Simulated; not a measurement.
# MnO3La, r2SCAN: a self-consistent calculation at fixed positions

Program: an electronic-structure code (development build), plane waves with its own PAW datasets. The cell is a known structure type with other elements put in, at an estimated volume. It was generated, and needn't be a real material.

## Input

Lengths are in Å, energies in eV and positions fractional. Keys for the starting density, mixing and convergence are left out.

```yaml
crystal:
  lattice:
    - [3.92333884, 0.0, 0.0]
    - [0.0, 3.92333884, 0.0]
    - [0.0, 0.0, 3.92333884]
  atoms:
    - { symbol: Mn, position: [0.0, 0.0, 0.0], spin: 4.5 }
    - { symbol: O, position: [0.5, 0.0, 0.0] }
    - { symbol: O, position: [0.0, 0.5, 0.0] }
    - { symbol: O, position: [0.0, 0.0, 0.5] }
    - { symbol: La, position: [0.5, 0.5, 0.5] }
kpoints:
  mp_grid: { grid: [5, 5, 5], shift: [0.0, 0.0, 0.0] }
magnetization:
  spin_polarized: true
scf:
  occupations: { method: fermi_dirac, width: 0.078 }
hamiltonian:
  pseudopotentials: { kind: paw }
  xc: r2scan
basis:
  ecutwfc: 500
```

## Result

- Free energy: -11881.4239 eV per cell, -2376.2848 eV per atom (its zero depends on the PAW datasets)
- Energy extrapolated to zero smearing: -11881.4178 eV per cell
- Valence electrons: 44
- k-points at the start of the run: 10
- Spin: collinear
- Total spin moment of the cell: about 4.0 μB

Electrons near each atom are the smooth valence density's integral over a sphere (radii in Å: Mn 1.40, O 0.95, La 1.40). The spheres may overlap, only waves up to 11 Å⁻¹ are summed, and the values aren't ionic charges. The spin moments are the program's own, from other spheres that don't overlap.

| Atom | Electrons | Spin moment, μB |
|---|---|---|
| Mn 1 | 15.35 | 3.35 |
| O 2 | 5.75 | 0.04 |
| O 3 | 5.75 | 0.04 |
| O 4 | 5.75 | 0.04 |
| La 5 | 8.03 | 0.01 |

Long-wave Fourier components of the smooth valence density, as its integral over the cell times exp(-iG·r), in electrons:

| h k l | d, Å | Re | Im |
|---|---|---|---|
| 0 0 1 | 3.923 | 11.2 | 0.00 |
| 0 1 0 | 3.923 | 11.2 | 0.00 |
| 1 0 0 | 3.923 | 11.2 | 0.00 |
| 0 1 1 | 2.774 | 8.91 | 0.00 |
| 0 1 -1 | 2.774 | 8.91 | 0.00 |
| 1 0 1 | 2.774 | 8.91 | 0.00 |
| 1 0 -1 | 2.774 | 8.91 | 0.00 |
| 1 1 0 | 2.774 | 8.91 | 0.00 |
| 1 -1 0 | 2.774 | 8.91 | 0.00 |
| 1 1 1 | 2.265 | -4.44 | 0.00 |
| 1 1 -1 | 2.265 | -4.44 | 0.00 |
| 1 -1 1 | 2.265 | -4.44 | 0.00 |
| 1 -1 -1 | 2.265 | -4.44 | 0.00 |
| 0 0 2 | 1.962 | 17.5 | 0.00 |

This state isn't known to be the ground state.
